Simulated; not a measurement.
# Pb8Pd4, a composed functional: a self-consistent calculation at fixed positions

Program: an electronic-structure code (development build), plane waves with its own PAW datasets. The cell is strained, with displaced atoms. It was generated, and needn't be a real material.

## Input

Lengths are in Å, energies in eV and positions fractional. Keys for the starting density, mixing and convergence are left out.

```yaml
crystal:
  lattice:
    - [-6.973723, 0.053955, 6.058422]
    - [3.415116, -3.499212, 2.913291]
    - [3.37293, 3.468796, 2.927112]
  atoms:
    - { symbol: Pb, position: [0.404219, 0.940679, 0.240693] }
    - { symbol: Pb, position: [0.932235, 0.444106, 0.735043] }
    - { symbol: Pb, position: [0.327252, 0.506796, 0.835026] }
    - { symbol: Pb, position: [0.824925, 0.009963, 0.320757] }
    - { symbol: Pb, position: [0.098036, 0.585573, 0.277324] }
    - { symbol: Pb, position: [0.579185, 0.090559, 0.751185] }
    - { symbol: Pb, position: [0.168502, 0.997382, 0.685599] }
    - { symbol: Pb, position: [0.640453, 0.467336, 0.182318] }
    - { symbol: Pd, position: [0.125935, 0.116691, 0.114635] }
    - { symbol: Pd, position: [0.622886, 0.658235, 0.604643] }
    - { symbol: Pd, position: [0.376229, 0.346709, 0.376326] }
    - { symbol: Pd, position: [0.880004, 0.862541, 0.895171] }
kpoints:
  mp_grid: { grid: [2, 4, 4], shift: [0.0, 0.5, 0.0] }
magnetization:
  spin_polarized: false
scf:
  occupations: { method: fermi_dirac }
  lower_state_search: "off"
hamiltonian:
  pseudopotentials: { kind: paw }
  xc: { exchange: { rpw86: 0.6, pbe: 0.4 }, correlation: lda }
basis:
  ecutwfc: 420
```

## Result

- Free energy: -124637.5683 eV per cell, -10386.4640 eV per atom (its zero depends on the PAW datasets)
- Energy extrapolated to zero smearing: -124637.4798 eV per cell
- Valence electrons: 184
- k-points at the start of the run: 16
- Spin: not polarised

Electrons near each atom are the smooth valence density's integral over a sphere (radii in Å: Pb 1.40, Pd 1.40). The spheres may overlap, only waves up to 11 Å⁻¹ are summed, and the values aren't ionic charges.

| Atom | Electrons |
|---|---|
| Pb 1 | 12.13 |
| Pb 2 | 12.05 |
| Pb 3 | 12.08 |
| Pb 4 | 12.05 |
| Pb 5 | 12.09 |
| Pb 6 | 12.06 |
| Pb 7 | 12.10 |
| Pb 8 | 12.09 |
| Pd 9 | 17.35 |
| Pd 10 | 17.28 |
| Pd 11 | 17.41 |
| Pd 12 | 17.27 |

Long-wave Fourier components of the smooth valence density, as the integral over the cell of the density times exp(-iG·r), in electrons:

| h k l | d, Å | Re | Im |
|---|---|---|---|
| 1 0 0 | 9.140 | -1.68 | -4.97 |
| 0 1 0 | 5.490 | 4.29 | -0.68 |
| 0 0 1 | 5.464 | -0.52 | -2.41 |
| 1 -1 0 | 4.925 | 36.4 | -4.57 |
| 1 0 -1 | 4.865 | 36.7 | -5.70 |
| 2 0 0 | 4.570 | 1.66 | -3.11 |
| 1 0 1 | 4.532 | 4.29 | 1.26 |
| 1 1 0 | 4.515 | -4.00 | 5.14 |
| 0 1 1 | 4.430 | -1.08 | -2.17 |
| 1 -1 -1 | 4.234 | 6.30 | -0.10 |
| 1 1 1 | 3.778 | 7.78 | -3.71 |
| 2 -1 0 | 3.695 | -5.19 | 2.28 |
| 2 0 -1 | 3.653 | -0.51 | -0.14 |
| 0 1 -1 | 3.484 | 25.9 | 0.97 |

This state isn't known to be the ground state.
